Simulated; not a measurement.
# PtAl2, r2SCAN: a self-consistent calculation at fixed positions

Program: an electronic-structure code (development build), plane waves with its own PAW datasets. The cell matches entry 9009032 of the Crystallography Open Database, at 0.988 times its volume per atom.

## Input

Lengths are in Å, energies in eV and positions fractional. Keys for the starting density, mixing and convergence are left out.

```yaml
crystal:
  lattice:
    - [0.0, 2.943193, 2.943193]
    - [2.943193, 0.0, 2.943193]
    - [2.943193, 2.943193, 0.0]
  atoms:
    - { symbol: Pt, position: [0.0, 0.0, 0.0] }
    - { symbol: Al, position: [0.25, 0.25, 0.25] }
    - { symbol: Al, position: [0.75, 0.75, 0.75] }
kpoints:
  mp_grid: { grid: [5, 5, 5], shift: [0.0, 0.0, 0.0] }
magnetization:
  spin_polarized: false
scf:
  occupations: { method: methfessel_paxton, width: 0.0128 }
  lower_state_search: "off"
hamiltonian:
  pseudopotentials: { kind: paw }
  xc: r2scan
basis:
  ecutwfc: 500
```

## Result

- Free energy: -13620.4197 eV per cell, -4540.1399 eV per atom (its zero depends on the PAW datasets)
- Energy extrapolated to zero smearing: -13620.4195 eV per cell
- Valence electrons: 24
- k-points at the start of the run: 10
- Spin: not polarised

Electrons near each atom are the smooth valence density's integral over a sphere (radii in Å: Pt 1.40, Al 1.40). The spheres may overlap, only waves up to 11 Å⁻¹ are summed, and the values aren't ionic charges.

| Atom | Electrons |
|---|---|
| Pt 1 | 17.40 |
| Al 2 | 2.31 |
| Al 3 | 2.31 |

Long-wave Fourier components of the smooth valence density, as its integral over the cell times exp(-iG·r), in electrons:

| h k l | d, Å | Re | Im |
|---|---|---|---|
| 0 0 1 | 3.398 | 12.1 | 0.00 |
| 0 1 0 | 3.398 | 12.1 | 0.00 |
| 1 0 0 | 3.398 | 12.1 | 0.00 |
| 1 1 1 | 3.398 | 12.1 | 0.00 |
| 0 1 1 | 2.943 | 9.82 | 0.00 |
| 1 0 1 | 2.943 | 9.82 | 0.00 |
| 1 1 0 | 2.943 | 9.82 | 0.00 |
| 0 1 -1 | 2.081 | 6.52 | 0.00 |
| 1 0 -1 | 2.081 | 6.52 | 0.00 |
| 1 1 2 | 2.081 | 6.52 | 0.00 |
| 1 2 1 | 2.081 | 6.52 | 0.00 |
| 1 -1 0 | 2.081 | 6.52 | 0.00 |
| 2 1 1 | 2.081 | 6.52 | 0.00 |
| 0 1 2 | 1.775 | 4.93 | 0.00 |

This state isn't known to be the ground state.
